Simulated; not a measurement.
# P6NHf, r2SCAN: a self-consistent calculation at fixed positions

Program: an electronic-structure code (development build), plane waves with its own PAW datasets. The cell is a known structure type with other elements put in, at an estimated volume. It was generated, and needn't be a real material.

## Input

Lengths are in Å, energies in eV and positions fractional. Keys for the starting density, mixing and convergence are left out.

```yaml
crystal:
  lattice:
    - [0.0, 4.486614, 4.486614]
    - [4.486614, 0.0, 4.486614]
    - [4.486614, 4.486614, 0.0]
  atoms:
    - { symbol: P, position: [0.24491, 0.24491, 0.75509] }
    - { symbol: P, position: [0.75509, 0.75509, 0.24491] }
    - { symbol: P, position: [0.75509, 0.24491, 0.24491] }
    - { symbol: P, position: [0.24491, 0.75509, 0.75509] }
    - { symbol: P, position: [0.24491, 0.75509, 0.24491] }
    - { symbol: P, position: [0.75509, 0.24491, 0.75509] }
    - { symbol: "N", position: [0.5, 0.5, 0.5] }
    - { symbol: Hf, position: [0.0, 0.0, 0.0] }
kpoints:
  mp_grid: { grid: [4, 4, 4], shift: [0.0, 0.0, 0.0] }
magnetization:
  spin_polarized: false
scf:
  occupations: { method: fermi_dirac, width: 0.0367 }
  lower_state_search: "off"
hamiltonian:
  pseudopotentials: { kind: paw }
  xc: r2scan
basis:
  ecutwfc: 500
```

## Result

- Free energy: -20657.6352 eV per cell, -2582.2044 eV per atom (its zero depends on the PAW datasets)
- Energy extrapolated to zero smearing: -20657.6255 eV per cell
- Valence electrons: 61
- k-points at the start of the run: 8
- Spin: not polarised

Electrons near each atom are the smooth valence density's integral over a sphere (radii in Å: P 1.39, N 1.02, Hf 1.40). The spheres may overlap, only waves up to 11 Å⁻¹ are summed, and the values aren't ionic charges.

| Atom | Electrons |
|---|---|
| P 1 | 4.37 |
| P 2 | 4.37 |
| P 3 | 4.37 |
| P 4 | 4.37 |
| P 5 | 4.37 |
| P 6 | 4.37 |
| N 7 | 4.45 |
| Hf 8 | 25.72 |

Long-wave Fourier components of the smooth valence density, as its integral over the cell times exp(-iG·r), in electrons:

| h k l | d, Å | Re | Im |
|---|---|---|---|
| 0 0 1 | 5.181 | 18.9 | 0.00 |
| 0 1 0 | 5.181 | 18.9 | 0.00 |
| 1 0 0 | 5.181 | 18.9 | 0.00 |
| 1 1 1 | 5.181 | 18.9 | 0.00 |
| 0 1 1 | 4.487 | 31.6 | 0.00 |
| 1 0 1 | 4.487 | 31.6 | 0.00 |
| 1 1 0 | 4.487 | 31.6 | 0.00 |
| 1 2 1 | 3.172 | 17.9 | 0.00 |
| 2 1 1 | 3.172 | 17.9 | 0.00 |
| 0 1 -1 | 3.172 | 17.9 | 0.00 |
| 1 0 -1 | 3.172 | 17.9 | 0.00 |
| 1 1 2 | 3.172 | 17.9 | 0.00 |
| 1 -1 0 | 3.172 | 17.9 | 0.00 |
| 0 1 2 | 2.705 | 13.2 | 0.00 |

This state isn't known to be the ground state.
